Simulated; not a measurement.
# U3Ge7Fe2, BLYP: a self-consistent calculation at fixed positions

Program: an electronic-structure code (development build), plane waves with its own PAW datasets. The cell matches entry 4344110 of the Crystallography Open Database, at 1.020 times its volume per atom.

## Input

Lengths are in Å, energies in eV and positions fractional. Keys for the starting density, mixing and convergence are left out.

```yaml
crystal:
  lattice:
    - [2.0971412, 12.57398876, 0.0]
    - [2.0971412, -12.57398876, 0.0]
    - [0.0, 0.0, -4.18330999]
  atoms:
    - { symbol: U, position: [0.0, 0.0, 0.0] }
    - { symbol: U, position: [0.3164, 0.6836, 0.5] }
    - { symbol: U, position: [0.6836, 0.3164, 0.5] }
    - { symbol: Ge, position: [0.5, 0.5, 0.5] }
    - { symbol: Ge, position: [0.2207, 0.7793, 0.0] }
    - { symbol: Ge, position: [0.7793, 0.2207, 0.0] }
    - { symbol: Ge, position: [0.41286, 0.58714, 0.0] }
    - { symbol: Ge, position: [0.58714, 0.41286, 0.0] }
    - { symbol: Ge, position: [0.08727, 0.91273, 0.5] }
    - { symbol: Ge, position: [0.91273, 0.08727, 0.5] }
    - { symbol: Fe, position: [0.12817, 0.87183, 0.0] }
    - { symbol: Fe, position: [0.87183, 0.12817, 0.0] }
kpoints:
  mp_grid: { grid: [4, 4, 4], shift: [0.5, 0.5, 0.5] }
magnetization:
  spin_polarized: false
scf:
  occupations: { method: fermi_dirac }
  lower_state_search: "off"
hamiltonian:
  pseudopotentials: { kind: paw }
  xc: blyp
basis:
  ecutwfc: 420
```

## Result

- Free energy: -81483.0869 eV per cell, -6790.2572 eV per atom (its zero depends on the PAW datasets)
- Energy extrapolated to zero smearing: -81482.6618 eV per cell
- Valence electrons: 172
- k-points at the start of the run: 12
- Spin: not polarised

Electrons near each atom are the smooth valence density's integral over a sphere (radii in Å: U 1.40, Ge 1.40, Fe 1.40). The spheres may overlap, only waves up to 11 Å⁻¹ are summed, and the values aren't ionic charges.

| Atom | Electrons |
|---|---|
| U 1 | 10.96 |
| U 2 | 10.85 |
| U 3 | 10.85 |
| Ge 4 | 13.02 |
| Ge 5 | 13.29 |
| Ge 6 | 13.29 |
| Ge 7 | 13.24 |
| Ge 8 | 13.24 |
| Ge 9 | 13.25 |
| Ge 10 | 13.25 |
| Fe 11 | 16.31 |
| Fe 12 | 16.31 |

Long-wave Fourier components of the smooth valence density, as the integral over the cell of the density times exp(-iG·r), in electrons:

| h k l | d, Å | Re | Im |
|---|---|---|---|
| 1 -1 0 | 12.574 | 7.36 | 0.00 |
| 2 -2 0 | 6.287 | -18.5 | 0.00 |
| 3 -3 0 | 4.191 | -18.6 | 0.00 |
| 0 0 1 | 4.183 | 29.9 | 0.00 |
| 0 1 0 | 4.137 | 13.0 | 0.00 |
| 1 0 0 | 4.137 | 13.0 | 0.00 |
| 1 -1 1 | 3.969 | -14.2 | 0.00 |
| 1 -1 -1 | 3.969 | -14.2 | 0.00 |
| 1 -2 0 | 3.751 | -20.0 | 0.00 |
| 2 -1 0 | 3.751 | -20.0 | 0.00 |
| 2 -2 1 | 3.483 | -11.7 | 0.00 |
| 2 -2 -1 | 3.483 | -11.7 | 0.00 |
| 2 -3 0 | 3.221 | -13.7 | 0.00 |
| 3 -2 0 | 3.221 | -13.7 | 0.00 |

This state isn't known to be the ground state. Spin polarisation was switched off, and a magnetic state may lie much lower.
